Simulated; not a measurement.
# Tm2Ga4, PBE: a self-consistent calculation at fixed positions

Program: an electronic-structure code (development build), plane waves with its own PAW datasets. The cell matches entry 1522399 of the Crystallography Open Database, at 1.018 times its volume per atom.

## Input

Lengths are in Å, energies in eV and positions fractional. Keys for the starting density, mixing and convergence are left out.

```yaml
crystal:
  lattice:
    - [-2.112702, 3.460303, 4.057896]
    - [4.225403, 0.0, 0.0]
    - [2.112702, 3.460303, -4.057896]
  atoms:
    - { symbol: Tm, position: [0.8116, 0.5616, 0.6884] }
    - { symbol: Tm, position: [0.1884, 0.4384, 0.3116] }
    - { symbol: Ga, position: [0.2117, 0.1608, 0.8901] }
    - { symbol: Ga, position: [0.6099, 0.1608, 0.2883] }
    - { symbol: Ga, position: [0.7883, 0.8392, 0.1099] }
    - { symbol: Ga, position: [0.3901, 0.8392, 0.7117] }
kpoints:
  mp_grid: { grid: [4, 5, 4], shift: [0.0, 0.5, 0.0] }
magnetization:
  spin_polarized: false
scf:
  occupations: { method: fermi_dirac }
  lower_state_search: "off"
hamiltonian:
  pseudopotentials: { kind: paw }
  xc: pbe
basis:
  ecutwfc: 420
```

## Result

- Free energy: -40958.2279 eV per cell, -6826.3713 eV per atom (its zero depends on the PAW datasets)
- Energy extrapolated to zero smearing: -40957.8474 eV per cell
- Valence electrons: 98
- k-points at the start of the run: 27
- Spin: not polarised

Electrons near each atom are the smooth valence density's integral over a sphere (radii in Å: Tm 1.40, Ga 1.40). The spheres may overlap, only waves up to 11 Å⁻¹ are summed, and the values aren't ionic charges.

| Atom | Electrons |
|---|---|
| Tm 1 | 20.91 |
| Tm 2 | 20.91 |
| Ga 3 | 12.17 |
| Ga 4 | 12.17 |
| Ga 5 | 12.17 |
| Ga 6 | 12.17 |

Long-wave Fourier components of the smooth valence density, as its integral over the cell times exp(-iG·r), in electrons:

| h k l | d, Å | Re | Im |
|---|---|---|---|
| 0 0 1 | 5.266 | -2.92 | 0.00 |
| 1 0 0 | 5.266 | 2.92 | 0.00 |
| 1 0 -1 | 4.058 | 7.84 | 0.00 |
| 0 1 0 | 3.748 | -11.0 | 0.00 |
| 1 -1 -1 | 3.748 | -11.1 | 0.00 |
| 1 0 1 | 3.460 | -2.58 | 0.00 |
| 0 1 -1 | 2.696 | 30.3 | 0.00 |
| 1 1 0 | 2.696 | -30.3 | 0.00 |
| 1 -1 -2 | 2.696 | 30.3 | 0.00 |
| 2 -1 -1 | 2.696 | -30.3 | 0.00 |
| 0 0 2 | 2.633 | -32.6 | 0.00 |
| 2 0 0 | 2.633 | -32.6 | 0.00 |
| 0 1 2 | 2.542 | 40.3 | 0.00 |
| 1 1 1 | 2.542 | 40.3 | 0.00 |

This state isn't known to be the ground state.
